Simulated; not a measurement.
# Rh2DySi2, a composed functional: a self-consistent calculation at fixed positions

Program: an electronic-structure code (development build), plane waves with its own PAW datasets. The cell is a known structure type with other elements put in, then strained and with its atoms displaced. It was generated, and needn't be a real material.

## Input

Lengths are in Å, energies in eV and positions fractional. Keys for the starting density, mixing and convergence are left out.

```yaml
crystal:
  lattice:
    - [0.007428, 4.130783, -0.061719]
    - [4.082126, 0.007428, 0.017512]
    - [2.024171, 2.141727, -4.882272]
  atoms:
    - { symbol: Rh, position: [0.74609, 0.200677, 0.582959] }
    - { symbol: Rh, position: [0.249747, 0.72372, 0.516735] }
    - { symbol: Dy, position: [0.050232, 0.982118, 0.989703] }
    - { symbol: Si, position: [0.416536, 0.389585, 0.238414] }
    - { symbol: Si, position: [0.643369, 0.600807, 0.753582] }
kpoints:
  mp_grid: { grid: [5, 5, 4], shift: [0.0, 0.5, 0.5] }
magnetization:
  spin_polarized: false
scf:
  occupations: { method: fermi_dirac }
  lower_state_search: standard
hamiltonian:
  pseudopotentials: { kind: paw }
  xc: { exchange: r2scan, correlation: pbesol }
basis:
  ecutwfc: 500
```

## Result

- Free energy: -24758.1469 eV per cell, -4951.6294 eV per atom (its zero depends on the PAW datasets)
- Energy extrapolated to zero smearing: -24757.9968 eV per cell
- Valence electrons: 62
- k-points at the start of the run: 50
- Spin: not polarised

Electrons near each atom are the smooth valence density's integral over a sphere (radii in Å: Rh 1.40, Dy 1.40, Si 1.40). The spheres may overlap, only waves up to 11 Å⁻¹ are summed, and the values aren't ionic charges.

| Atom | Electrons |
|---|---|
| Rh 1 | 16.72 |
| Rh 2 | 16.62 |
| Dy 3 | 17.86 |
| Si 4 | 3.65 |
| Si 5 | 4.45 |

Long-wave Fourier components of the smooth valence density, as its integral over the cell times exp(-iG·r), in electrons:

| h k l | d, Å | Re | Im |
|---|---|---|---|
| 0 0 1 | 4.858 | -9.83 | 9.63 |
| 1 0 1 | 3.842 | 6.84 | -1.75 |
| 0 1 0 | 3.775 | 13.4 | 1.98 |
| 1 0 0 | 3.760 | 10.8 | -3.99 |
| 0 1 1 | 3.752 | 15.3 | 2.18 |
| 1 1 1 | 2.909 | -6.63 | -0.67 |
| 1 -1 0 | 2.897 | -7.27 | -0.90 |
| 1 0 2 | 2.586 | 17.9 | -6.47 |
| 0 1 -1 | 2.548 | 7.37 | -2.15 |
| 0 1 2 | 2.527 | 5.77 | 5.07 |
| 1 -1 1 | 2.519 | 25.4 | -12.8 |
| 1 0 -1 | 2.512 | 14.6 | -2.92 |
| 1 1 2 | 2.512 | 26.7 | -7.03 |
| 1 1 0 | 2.479 | 28.0 | 2.19 |

This state isn't known to be the ground state.
